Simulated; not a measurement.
# Ag2Ga2S4, r2SCAN: a self-consistent calculation at fixed positions

Program: an electronic-structure code (development build), plane waves with its own PAW datasets. The cell is a known structure type with other elements put in, then strained and with its atoms displaced. It was generated, and needn't be a real material.

## Input

Lengths are in Å, energies in eV and positions fractional. Keys for the starting density, mixing and convergence are left out.

```yaml
crystal:
  lattice:
    - [0.020944, 5.785774, 0.125356]
    - [5.929917, 0.020944, 0.078008]
    - [2.904384, 2.789189, -5.090557]
  atoms:
    - { symbol: Ag, position: [0.970215, 0.974347, 0.013471] }
    - { symbol: Ag, position: [0.760272, 0.241689, 0.491013] }
    - { symbol: Ga, position: [0.478892, 0.519066, 0.017163] }
    - { symbol: Ga, position: [0.220821, 0.737667, 0.517917] }
    - { symbol: S, position: [0.371401, 0.414627, 0.721583] }
    - { symbol: S, position: [0.633528, 0.137292, 0.257635] }
    - { symbol: S, position: [0.868809, 0.861492, 0.766309] }
    - { symbol: S, position: [0.116294, 0.584149, 0.297169] }
kpoints:
  mp_grid: { grid: [4, 4, 4], shift: [0.5, 0.5, 0.5] }
magnetization:
  spin_polarized: false
scf:
  occupations: { method: fermi_dirac, width: 0.0171 }
  lower_state_search: "off"
hamiltonian:
  pseudopotentials: { kind: paw }
  xc: r2scan
basis:
  ecutwfc: 500
```

## Result

- Free energy: -26414.8914 eV per cell, -3301.8614 eV per atom (its zero depends on the PAW datasets)
- Energy extrapolated to zero smearing: -26414.8914 eV per cell
- Valence electrons: 88
- k-points at the start of the run: 32
- Spin: not polarised

Electrons near each atom are the smooth valence density's integral over a sphere (radii in Å: Ag 1.40, Ga 1.40, S 1.32). The spheres may overlap, only waves up to 11 Å⁻¹ are summed, and the values aren't ionic charges.

| Atom | Electrons |
|---|---|
| Ag 1 | 18.17 |
| Ag 2 | 18.32 |
| Ga 3 | 11.87 |
| Ga 4 | 12.13 |
| S 5 | 5.35 |
| S 6 | 5.43 |
| S 7 | 5.50 |
| S 8 | 5.48 |

Long-wave Fourier components of the smooth valence density, as the integral over the cell of the density times exp(-iG·r), in electrons:

| h k l | d, Å | Re | Im |
|---|---|---|---|
| 0 1 0 | 5.207 | 3.12 | -1.34 |
| 0 0 1 | 5.187 | -1.93 | -2.14 |
| 1 0 0 | 5.146 | 8.38 | 7.36 |
| 0 1 1 | 5.089 | 2.85 | 8.92 |
| 1 0 1 | 4.959 | 4.69 | -2.35 |
| 1 1 1 | 4.152 | -0.48 | 0.25 |
| 1 -1 0 | 4.126 | -0.22 | 5.21 |
| 1 1 0 | 3.323 | 44.6 | 19.1 |
| 1 -1 -1 | 3.249 | 45.2 | -7.47 |
| 1 -1 1 | 3.210 | 45.5 | 10.7 |
| 1 1 2 | 3.165 | 43.0 | -9.09 |
| 1 0 -1 | 3.026 | -0.81 | -1.65 |
| 0 1 -1 | 3.022 | 7.66 | 7.29 |
| 0 2 1 | 2.964 | 31.9 | 2.97 |

This state isn't known to be the ground state.
